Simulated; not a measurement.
# Sn4Gd4Au4, PBE: a self-consistent calculation at fixed positions

Program: an electronic-structure code (development build), plane waves with its own PAW datasets. The cell is a known structure type with other elements put in, then strained and with its atoms displaced. It was generated, and needn't be a real material.

## Input

Lengths are in Å, energies in eV and positions fractional. Keys for the starting density, mixing and convergence are left out.

```yaml
crystal:
  lattice:
    - [7.439616, -0.001277, 0.007108]
    - [-0.00079, 4.601969, 0.002184]
    - [0.007546, 0.003746, 7.914209]
  atoms:
    - { symbol: Sn, position: [0.30662, 0.24369, 0.406461] }
    - { symbol: Sn, position: [0.214269, 0.737149, 0.918411] }
    - { symbol: Sn, position: [0.800762, 0.245341, 0.084118] }
    - { symbol: Sn, position: [0.703868, 0.757393, 0.58816] }
    - { symbol: Gd, position: [0.993984, 0.246129, 0.703737] }
    - { symbol: Gd, position: [0.504812, 0.742806, 0.200078] }
    - { symbol: Gd, position: [0.491725, 0.238792, 0.803533] }
    - { symbol: Gd, position: [0.003681, 0.737735, 0.295611] }
    - { symbol: Au, position: [0.196453, 0.255039, 0.099545] }
    - { symbol: Au, position: [0.303383, 0.73494, 0.589915] }
    - { symbol: Au, position: [0.691647, 0.257203, 0.40959] }
    - { symbol: Au, position: [0.80058, 0.736096, 0.906685] }
kpoints:
  mp_grid: { grid: [3, 4, 3], shift: [0.0, 0.0, 0.5] }
magnetization:
  spin_polarized: false
scf:
  occupations: { method: fermi_dirac }
  lower_state_search: "off"
hamiltonian:
  pseudopotentials: { kind: paw }
  xc: pbe
basis:
  ecutwfc: 420
```

## Result

- Free energy: -114003.9614 eV per cell, -9500.3301 eV per atom (its zero depends on the PAW datasets)
- Energy extrapolated to zero smearing: -114002.2350 eV per cell
- Valence electrons: 204
- k-points at the start of the run: 19
- Spin: not polarised

Electrons near each atom are the smooth valence density's integral over a sphere (radii in Å: Sn 1.40, Gd 1.40, Au 1.40). The spheres may overlap, only waves up to 11 Å⁻¹ are summed, and the values aren't ionic charges.

| Atom | Electrons |
|---|---|
| Sn 1 | 12.51 |
| Sn 2 | 12.49 |
| Sn 3 | 12.49 |
| Sn 4 | 12.49 |
| Gd 5 | 15.85 |
| Gd 6 | 15.89 |
| Gd 7 | 15.87 |
| Gd 8 | 15.86 |
| Au 9 | 18.05 |
| Au 10 | 17.99 |
| Au 11 | 18.01 |
| Au 12 | 18.02 |

Long-wave Fourier components of the smooth valence density, as its integral over the cell times exp(-iG·r), in electrons:

| h k l | d, Å | Re | Im |
|---|---|---|---|
| 0 0 1 | 7.914 | 1.03 | -1.29 |
| 1 0 0 | 7.440 | -2.02 | -0.26 |
| 1 0 1 | 5.426 | 10.0 | -0.37 |
| 1 0 -1 | 5.415 | 13.3 | -0.30 |
| 0 1 0 | 4.602 | -3.97 | -0.13 |
| 0 1 1 | 3.980 | -4.10 | 1.31 |
| 0 1 -1 | 3.977 | 2.93 | -1.38 |
| 0 0 2 | 3.957 | -1.41 | 0.14 |
| 1 -1 0 | 3.914 | -0.99 | 1.20 |
| 1 1 0 | 3.913 | -1.44 | 0.83 |
| 2 0 0 | 3.720 | -25.3 | 2.43 |
| 1 1 1 | 3.510 | -12.3 | -1.49 |
| 1 -1 1 | 3.509 | 9.40 | 0.21 |
| 1 -1 -1 | 3.508 | 12.8 | 1.68 |

This state isn't known to be the ground state.
